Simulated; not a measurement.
# SbMgAg, a composed functional: a self-consistent calculation at fixed positions

Program: an electronic-structure code (development build), plane waves with its own PAW datasets. The cell is a known structure type with other elements put in, at an estimated volume. It was generated, and needn't be a real material.

## Input

Lengths are in Å, energies in eV and positions fractional. Keys for the starting density, mixing and convergence are left out.

```yaml
crystal:
  lattice:
    - [0.0, 3.195488, 3.195488]
    - [3.195488, 0.0, 3.195488]
    - [3.195488, 3.195488, 0.0]
  atoms:
    - { symbol: Sb, position: [0.0, 0.0, 0.0] }
    - { symbol: Mg, position: [0.5, 0.5, 0.5] }
    - { symbol: Ag, position: [0.25, 0.25, 0.25] }
kpoints:
  mp_grid: { grid: [3, 3, 3], shift: [0, 0, 0] }
magnetization:
  spin_polarized: false
scf:
  occupations: { method: cold, width: 0.1843 }
hamiltonian:
  pseudopotentials: { kind: paw }
  xc: { exchange: pbe, correlation: pbe, exx: { coeff: 0.067 } }
basis:
  ecutwfc: 420
```

## Result

The hybrid ran on the mesh above. Its free energy and density were then corrected to a 5×5×5 mesh, by adding the change that a PBE run showed between the two meshes.

- Free energy: -16001.1491 eV per cell, -5333.7164 eV per atom (its zero depends on the PAW datasets)
- Valence electrons: 44
- k-points at the start of the run: 4
- Spin: not polarised

Electrons near each atom are the smooth valence density's integral over a sphere (radii in Å: Sb 1.40, Mg 1.40, Ag 1.40). The spheres may overlap, only waves up to 11 Å⁻¹ are summed, and the values aren't ionic charges.

| Atom | Electrons |
|---|---|
| Sb 1 | 13.23 |
| Mg 2 | 8.91 |
| Ag 3 | 18.30 |

Long-wave Fourier components of the smooth valence density, as the integral over the cell of the density times exp(-iG·r), in electrons:

| h k l | d, Å | Re | Im |
|---|---|---|---|
| 0 0 1 | 3.690 | 2.69 | -14.3 |
| 0 1 0 | 3.690 | 2.69 | -14.3 |
| 1 0 0 | 3.690 | 2.69 | -14.3 |
| 1 1 1 | 3.690 | 2.69 | 14.3 |
| 0 1 1 | 3.196 | 3.42 | 0.00 |
| 1 0 1 | 3.196 | 3.42 | 0.00 |
| 1 1 0 | 3.196 | 3.42 | 0.00 |
| 0 1 -1 | 2.260 | 22.5 | 0.00 |
| 1 0 -1 | 2.260 | 22.5 | 0.00 |
| 1 1 2 | 2.260 | 22.5 | 0.00 |
| 1 -1 0 | 2.260 | 22.5 | 0.00 |
| 1 2 1 | 2.260 | 22.5 | 0.00 |
| 2 1 1 | 2.260 | 22.5 | 0.00 |
| 0 1 2 | 1.927 | -0.06 | 7.83 |

This state isn't known to be the ground state.
